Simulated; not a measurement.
# Ca4Si3Mg4, a composed functional: a self-consistent calculation at fixed positions

Program: an electronic-structure code (development build), plane waves with its own PAW datasets. The cell is a crystal's, with a point defect. It was generated, and needn't be a real material.

## Input

Lengths are in Å, energies in eV and positions fractional. Keys for the starting density, mixing and convergence are left out.

```yaml
crystal:
  lattice:
    - [7.561042, 0.102424, 0.011619]
    - [0.060661, 4.686638, 0.166764]
    - [0.012925, 0.313206, 8.642165]
  atoms:
    - { symbol: Ca, position: [0.030386, 0.21775, 0.657301] }
    - { symbol: Ca, position: [0.474011, 0.742853, 0.172646] }
    - { symbol: Ca, position: [0.513908, 0.286442, 0.806606] }
    - { symbol: Ca, position: [0.005489, 0.757724, 0.328095] }
    - { symbol: Si, position: [0.263894, 0.247917, 0.37163] }
    - { symbol: Si, position: [0.224592, 0.732072, 0.879945] }
    - { symbol: Si, position: [0.778611, 0.260229, 0.103236] }
    - { symbol: Mg, position: [0.151196, 0.228281, 0.07327] }
    - { symbol: Mg, position: [0.340561, 0.728521, 0.57045] }
    - { symbol: Mg, position: [0.670099, 0.242548, 0.446133] }
    - { symbol: Mg, position: [0.876829, 0.738028, 0.933142] }
kpoints:
  mp_grid: { grid: [3, 4, 2], shift: [0.0, 0.5, 0.5] }
magnetization:
  spin_polarized: false
scf:
  occupations: { method: gaussian, width: 0.0131 }
  lower_state_search: "off"
hamiltonian:
  pseudopotentials: { kind: paw }
  xc: { exchange: r2scan, correlation: pbe }
basis:
  ecutwfc: 500
```

## Result

- Free energy: -16912.6334 eV per cell, -1537.5121 eV per atom (its zero depends on the PAW datasets)
- Energy extrapolated to zero smearing: -16912.6334 eV per cell
- Valence electrons: 92
- k-points at the start of the run: 12
- Spin: not polarised

Electrons near each atom are the smooth valence density's integral over a sphere (radii in Å: Ca 1.40, Si 1.40, Mg 1.40). The spheres may overlap, only waves up to 11 Å⁻¹ are summed, and the values aren't ionic charges.

| Atom | Electrons |
|---|---|
| Ca 1 | 8.36 |
| Ca 2 | 8.33 |
| Ca 3 | 8.34 |
| Ca 4 | 8.36 |
| Si 5 | 3.16 |
| Si 6 | 3.17 |
| Si 7 | 3.08 |
| Mg 8 | 8.87 |
| Mg 9 | 8.84 |
| Mg 10 | 8.76 |
| Mg 11 | 8.85 |

Long-wave Fourier components of the smooth valence density, as its integral over the cell times exp(-iG·r), in electrons:

| h k l | d, Å | Re | Im |
|---|---|---|---|
| 0 0 1 | 8.626 | 0.71 | -1.66 |
| 1 0 0 | 7.559 | 3.39 | -6.70 |
| 1 0 1 | 5.689 | 5.69 | 0.26 |
| 1 0 -1 | 5.680 | 3.98 | 2.60 |
| 0 1 0 | 4.676 | -0.82 | -2.29 |
| 0 0 2 | 4.313 | 6.49 | -1.14 |
| 0 1 1 | 4.240 | 6.12 | 1.63 |
| 1 1 0 | 4.024 | 8.50 | 0.49 |
| 0 1 -1 | 3.993 | -7.69 | 4.96 |
| 1 -1 0 | 3.931 | -0.16 | -1.13 |
| 2 0 0 | 3.780 | 9.92 | -0.71 |
| 1 0 2 | 3.749 | -11.5 | 4.26 |
| 1 0 -2 | 3.743 | 18.2 | 0.40 |
| 1 1 1 | 3.738 | -20.4 | 1.51 |

This state isn't known to be the ground state.
